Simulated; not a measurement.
# SnPd3, PBE: a self-consistent calculation at fixed positions

Program: an electronic-structure code (development build), plane waves with its own PAW datasets. The cell is a known structure type with other elements put in, at an estimated volume. It was generated, and needn't be a real material.

## Input

Lengths are in Å, energies in eV and positions fractional. Keys for the starting density, mixing and convergence are left out.

```yaml
crystal:
  lattice:
    - [4.171881, 0.0, 0.0]
    - [0.0, 4.171881, 0.0]
    - [0.0, 0.0, 4.171881]
  atoms:
    - { symbol: Sn, position: [0.0, 0.0, 0.0] }
    - { symbol: Pd, position: [0.0, 0.5, 0.5] }
    - { symbol: Pd, position: [0.5, 0.0, 0.5] }
    - { symbol: Pd, position: [0.5, 0.5, 0.0] }
kpoints:
  mp_grid: { grid: [4, 4, 4], shift: [0.5, 0.5, 0.5] }
magnetization:
  spin_polarized: false
scf:
  occupations: { method: gaussian, width: 0.0727 }
  lower_state_search: "off"
hamiltonian:
  pseudopotentials: { kind: paw }
  xc: pbe
basis:
  ecutwfc: 420
```

## Result

- Free energy: -26944.4167 eV per cell, -6736.1042 eV per atom (its zero depends on the PAW datasets)
- Energy extrapolated to zero smearing: -26944.4097 eV per cell
- Valence electrons: 68
- k-points at the start of the run: 4
- Spin: not polarised

Electrons near each atom are the smooth valence density's integral over a sphere (radii in Å: Sn 1.40, Pd 1.40). The spheres may overlap, only waves up to 11 Å⁻¹ are summed, and the values aren't ionic charges.

| Atom | Electrons |
|---|---|
| Sn 1 | 12.15 |
| Pd 2 | 17.17 |
| Pd 3 | 17.17 |
| Pd 4 | 17.17 |

Long-wave Fourier components of the smooth valence density, as its integral over the cell times exp(-iG·r), in electrons:

| h k l | d, Å | Re | Im |
|---|---|---|---|
| 0 0 1 | 4.172 | -4.06 | 0.00 |
| 0 1 0 | 4.172 | -4.06 | 0.00 |
| 1 0 0 | 4.172 | -4.06 | 0.00 |
| 0 1 1 | 2.950 | -3.50 | 0.00 |
| 0 1 -1 | 2.950 | -3.50 | 0.00 |
| 1 0 1 | 2.950 | -3.50 | 0.00 |
| 1 0 -1 | 2.950 | -3.50 | 0.00 |
| 1 1 0 | 2.950 | -3.50 | 0.00 |
| 1 -1 0 | 2.950 | -3.50 | 0.00 |
| 1 1 1 | 2.409 | 34.8 | 0.00 |
| 1 1 -1 | 2.409 | 34.8 | 0.00 |
| 1 -1 1 | 2.409 | 34.8 | 0.00 |
| 1 -1 -1 | 2.409 | 34.8 | 0.00 |
| 0 0 2 | 2.086 | 29.1 | 0.00 |

This state isn't known to be the ground state.
